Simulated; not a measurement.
# SrAs2Pd4, a composed functional: a self-consistent calculation at fixed positions

Program: an electronic-structure code (development build), plane waves with its own PAW datasets. The cell is a known structure type with other elements put in, at an estimated volume. It was generated, and needn't be a real material.

## Input

Lengths are in Å, energies in eV and positions fractional. Keys for the starting density, mixing and convergence are left out.

```yaml
crystal:
  lattice:
    - [2.16346, 3.747218, 0.0]
    - [-2.16346, 3.747218, 0.0]
    - [0.0, -2.498145, 8.047814]
  atoms:
    - { symbol: Sr, position: [0.0, 0.0, 0.0] }
    - { symbol: As, position: [0.2474, 0.2474, 0.7422] }
    - { symbol: As, position: [0.7526, 0.7526, 0.2578] }
    - { symbol: Pd, position: [0.1434, 0.1434, 0.4302] }
    - { symbol: Pd, position: [0.8566, 0.8566, 0.5698] }
    - { symbol: Pd, position: [0.4385, 0.4385, 0.3155] }
    - { symbol: Pd, position: [0.5615, 0.5615, 0.6845] }
kpoints:
  mp_grid: { grid: [5, 5, 3], shift: [0.5, 0.5, 0.0] }
magnetization:
  spin_polarized: false
scf:
  occupations: { method: cold, width: 0.1208 }
  lower_state_search: "off"
hamiltonian:
  pseudopotentials: { kind: paw }
  xc: { exchange: slater, correlation: lyp }
basis:
  ecutwfc: 420
```

## Result

- Free energy: -40037.8863 eV per cell, -5719.6980 eV per atom (its zero depends on the PAW datasets)
- Energy extrapolated to zero smearing: -40037.8846 eV per cell
- Valence electrons: 112
- k-points at the start of the run: 24
- Spin: not polarised

Electrons near each atom are the smooth valence density's integral over a sphere (radii in Å: Sr 1.40, As 1.40, Pd 1.40). The spheres may overlap, only waves up to 11 Å⁻¹ are summed, and the values aren't ionic charges.

| Atom | Electrons |
|---|---|
| Sr 1 | 8.03 |
| As 2 | 14.20 |
| As 3 | 14.20 |
| Pd 4 | 17.42 |
| Pd 5 | 17.42 |
| Pd 6 | 17.43 |
| Pd 7 | 17.43 |

Long-wave Fourier components of the smooth valence density, as its integral over the cell times exp(-iG·r), in electrons:

| h k l | d, Å | Re | Im |
|---|---|---|---|
| 0 0 1 | 8.048 | -36.7 | 0.00 |
| 0 0 2 | 4.024 | -18.4 | 0.00 |
| 1 1 -1 | 3.703 | -2.14 | 0.00 |
| 0 1 0 | 3.703 | -2.14 | 0.00 |
| 1 0 0 | 3.703 | -2.14 | 0.00 |
| 1 1 0 | 3.579 | -3.90 | 0.00 |
| 0 1 -1 | 3.579 | -3.90 | 0.00 |
| 1 0 -1 | 3.579 | -3.90 | 0.00 |
| 0 1 1 | 3.184 | 4.50 | 0.00 |
| 1 0 1 | 3.184 | 4.50 | 0.00 |
| 1 1 -2 | 3.184 | 4.49 | 0.00 |
| 0 1 -2 | 2.960 | 9.51 | 0.00 |
| 1 0 -2 | 2.960 | 9.51 | 0.00 |
| 1 1 1 | 2.960 | 9.51 | 0.00 |

This state isn't known to be the ground state.
